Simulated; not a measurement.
# MoCsH3, r2SCANh: a self-consistent calculation at fixed positions

Program: an electronic-structure code (development build), plane waves with its own PAW datasets. The cell is a known structure type with other elements put in, at an estimated volume. It was generated, and needn't be a real material.

## Input

Lengths are in Å, energies in eV and positions fractional. Keys for the starting density, mixing and convergence are left out.

```yaml
crystal:
  lattice:
    - [3.89237743, 0.0, 0.0]
    - [0.0, 3.89237743, 0.0]
    - [0.0, 0.0, 3.89237743]
  atoms:
    - { symbol: Mo, position: [0.5, 0.5, 0.5], spin: 2.0 }
    - { symbol: Cs, position: [0.0, 0.0, 0.0] }
    - { symbol: H, position: [0.0, 0.0, 0.5] }
    - { symbol: H, position: [0.5, 0.0, 0.0] }
    - { symbol: H, position: [0.0, 0.5, 0.0] }
kpoints:
  mp_grid: { grid: [3, 3, 3], shift: [0, 0, 0] }
magnetization:
  spin_polarized: true
scf:
  occupations: { method: fermi_dirac }
hamiltonian:
  pseudopotentials: { kind: paw }
  xc: r2scanh
basis:
  ecutwfc: 500
```

## Result

The hybrid ran on the mesh above. Its free energy and density were then corrected to a 5×5×5 mesh, by adding the change that an r2SCAN run showed between the two meshes.

- Free energy: -10687.9800 eV per cell, -2137.5960 eV per atom (its zero depends on the PAW datasets)
- Valence electrons: 26
- k-points at the start of the run: 4
- Spin: collinear
- Total spin moment of the cell: about 3.8 μB

Electrons near each atom are the smooth valence density's integral over a sphere (radii in Å: Mo 1.40, Cs 1.40, H 0.66). The spheres may overlap, only waves up to 11 Å⁻¹ are summed, and the values aren't ionic charges. The spin moments are the program's own, from other spheres that don't overlap.

| Atom | Electrons | Spin moment, μB |
|---|---|---|
| Mo 1 | 12.32 | 3.28 |
| Cs 2 | 7.17 | -0.17 |
| H 3 | 0.69 | -0.23 |
| H 4 | 0.69 | -0.23 |
| H 5 | 0.69 | -0.23 |

Long-wave Fourier components of the smooth valence density, as its integral over the cell times exp(-iG·r), in electrons:

| h k l | d, Å | Re | Im |
|---|---|---|---|
| 0 0 1 | 3.892 | -4.25 | 0.00 |
| 0 1 0 | 3.892 | -4.25 | 0.00 |
| 1 0 0 | 3.892 | -4.25 | 0.00 |
| 0 1 1 | 2.752 | 8.80 | 0.00 |
| 0 1 -1 | 2.752 | 8.80 | 0.00 |
| 1 0 1 | 2.752 | 8.80 | 0.00 |
| 1 0 -1 | 2.752 | 8.80 | 0.00 |
| 1 1 0 | 2.752 | 8.80 | 0.00 |
| 1 -1 0 | 2.752 | 8.80 | 0.00 |
| 1 1 1 | 2.247 | -5.88 | 0.00 |
| 1 1 -1 | 2.247 | -5.88 | 0.00 |
| 1 -1 1 | 2.247 | -5.88 | 0.00 |
| 1 -1 -1 | 2.247 | -5.88 | 0.00 |
| 0 0 2 | 1.946 | 6.11 | 0.00 |

This state isn't known to be the ground state.
